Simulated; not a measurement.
# BrI2NLi6, a composed functional: a self-consistent calculation at fixed positions

Program: an electronic-structure code (development build), plane waves with its own PAW datasets. The cell is disordered. It was generated, and needn't be a real material.

## Input

Lengths are in Å, energies in eV and positions fractional. Keys for the starting density, mixing and convergence are left out.

```yaml
crystal:
  lattice:
    - [6.769708, -0.964026, 0.90271]
    - [-0.633926, 7.049589, 1.00378]
    - [0.407518, -0.811472, 4.586891]
  atoms:
    - { symbol: Br, position: [0.69554, 0.327551, 0.045535] }
    - { symbol: I, position: [0.455468, 0.193699, 0.620529] }
    - { symbol: I, position: [0.454359, 0.603838, 0.463506] }
    - { symbol: "N", position: [0.023543, 0.825977, 0.376886] }
    - { symbol: Li, position: [0.077132, 0.574173, 0.001109] }
    - { symbol: Li, position: [0.22722, 0.274302, 0.20212] }
    - { symbol: Li, position: [0.975681, 0.095517, 0.729813] }
    - { symbol: Li, position: [0.757065, 0.702223, 0.82302] }
    - { symbol: Li, position: [0.743328, 0.968874, 0.299817] }
    - { symbol: Li, position: [0.380153, 0.899977, 0.081025] }
kpoints:
  mp_grid: { grid: [3, 3, 4], shift: [0.0, 0.5, 0.0] }
magnetization:
  spin_polarized: false
scf:
  occupations: { method: gaussian, width: 0.0529 }
  lower_state_search: "off"
hamiltonian:
  pseudopotentials: { kind: paw }
  xc: { exchange: r2scan, correlation: pbe }
total_charge: 2
basis:
  ecutwfc: 500
```

## Result

- Free energy: -19472.7723 eV per cell, -1947.2772 eV per atom (its zero depends on the PAW datasets)
- Energy extrapolated to zero smearing: -19472.7676 eV per cell
- Valence electrons: 62
- k-points at the start of the run: 19
- Spin: not polarised

Electrons near each atom are the smooth valence density's integral over a sphere (radii in Å: Br 1.40, I 1.40, N 1.02, Li 1.40). The spheres may overlap, only waves up to 11 Å⁻¹ are summed, and the values aren't ionic charges.

| Atom | Electrons |
|---|---|
| Br 1 | 6.09 |
| I 2 | 15.05 |
| I 3 | 15.04 |
| N 4 | 4.27 |
| Li 5 | 2.26 |
| Li 6 | 2.35 |
| Li 7 | 2.30 |
| Li 8 | 2.33 |
| Li 9 | 2.41 |
| Li 10 | 2.34 |

Long-wave Fourier components of the smooth valence density, as its integral over the cell times exp(-iG·r), in electrons:

| h k l | d, Å | Re | Im |
|---|---|---|---|
| 0 1 0 | 6.995 | -4.15 | -4.34 |
| 1 0 0 | 6.560 | -23.0 | -3.61 |
| 1 -1 0 | 5.357 | 6.94 | -7.69 |
| 0 0 1 | 4.541 | -16.5 | 0.60 |
| 1 1 0 | 4.364 | 7.25 | 8.76 |
| 1 0 1 | 4.227 | 16.3 | 2.53 |
| 1 -1 1 | 3.832 | -3.99 | -2.54 |
| 0 1 1 | 3.824 | 11.0 | 0.13 |
| 0 1 -1 | 3.794 | -7.82 | -5.88 |
| 0 2 0 | 3.497 | -9.05 | -13.7 |
| 1 1 1 | 3.436 | -9.29 | -13.3 |
| 1 -2 0 | 3.384 | 10.5 | -13.8 |
| 1 0 -1 | 3.381 | 15.4 | 11.1 |
| 2 0 0 | 3.280 | 16.5 | 9.13 |

This state isn't known to be the ground state.
